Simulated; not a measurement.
# Ba2, a composed functional: a self-consistent calculation at fixed positions

Program: an electronic-structure code (development build), plane waves with its own PAW datasets. The system is an isolated atom, molecule or cluster in a periodic box.

## Input

Lengths are in Å, energies in eV and positions fractional. Keys for the starting density, mixing and convergence are left out.

```yaml
crystal:
  lattice:
    - [9.654809, 0.0, 0.0]
    - [0.0, 14.58719, 0.0]
    - [0.0, 0.0, 13.810614]
  atoms:
    - { symbol: Ba, position: [0.393094, 0.205512, 0.305267] }
    - { symbol: Ba, position: [0.319565, 0.863297, 0.511215] }
kpoints:
  mp_grid: { grid: [1, 1, 1], shift: [0.0, 0.0, 0.0] }
magnetization:
  spin_polarized: false
scf:
  occupations: { method: cold, width: 0.057 }
  lower_state_search: "off"
hamiltonian:
  pseudopotentials: { kind: paw }
  xc: { exchange: { slater: 0.45, rpbe: 0.55 }, correlation: lyp }
basis:
  ecutwfc: 420
```

## Result

- Free energy: -11685.9626 eV per cell, -5842.9813 eV per atom (its zero depends on the PAW datasets)
- Energy extrapolated to zero smearing: -11685.9626 eV per cell
- Valence electrons: 20
- k-points at the start of the run: 1
- Spin: not polarised

Electrons near each atom are the smooth valence density's integral over a sphere (radii in Å: Ba 1.40). The spheres may overlap, only waves up to 11 Å⁻¹ are summed, and the values aren't ionic charges.

| Atom | Electrons |
|---|---|
| Ba 1 | 7.18 |
| Ba 2 | 7.18 |

Long-wave Fourier components of the smooth valence density, as its integral over the cell times exp(-iG·r), in electrons:

| h k l | d, Å | Re | Im |
|---|---|---|---|
| 0 1 0 | 14.587 | 8.69 | -1.91 |
| 0 0 1 | 13.811 | -12.4 | -8.06 |
| 0 1 1 | 10.029 | -14.8 | -5.58 |
| 0 1 -1 | 10.029 | 1.81 | -1.84 |
| 1 0 0 | 9.655 | -10.3 | -13.1 |
| 1 1 0 | 8.051 | -3.31 | -2.71 |
| 1 -1 0 | 8.051 | -4.69 | -9.67 |
| 1 0 1 | 7.913 | 1.34 | 14.6 |
| 1 0 -1 | 7.913 | 9.72 | 3.29 |
| 0 2 0 | 7.294 | -7.69 | 3.55 |
| 1 1 1 | 6.955 | 3.64 | 11.5 |
| 1 1 -1 | 6.955 | -5.55 | -0.61 |
| 1 -1 1 | 6.955 | -0.16 | 1.25 |
| 1 -1 -1 | 6.955 | 12.8 | 7.69 |

This state isn't known to be the ground state.
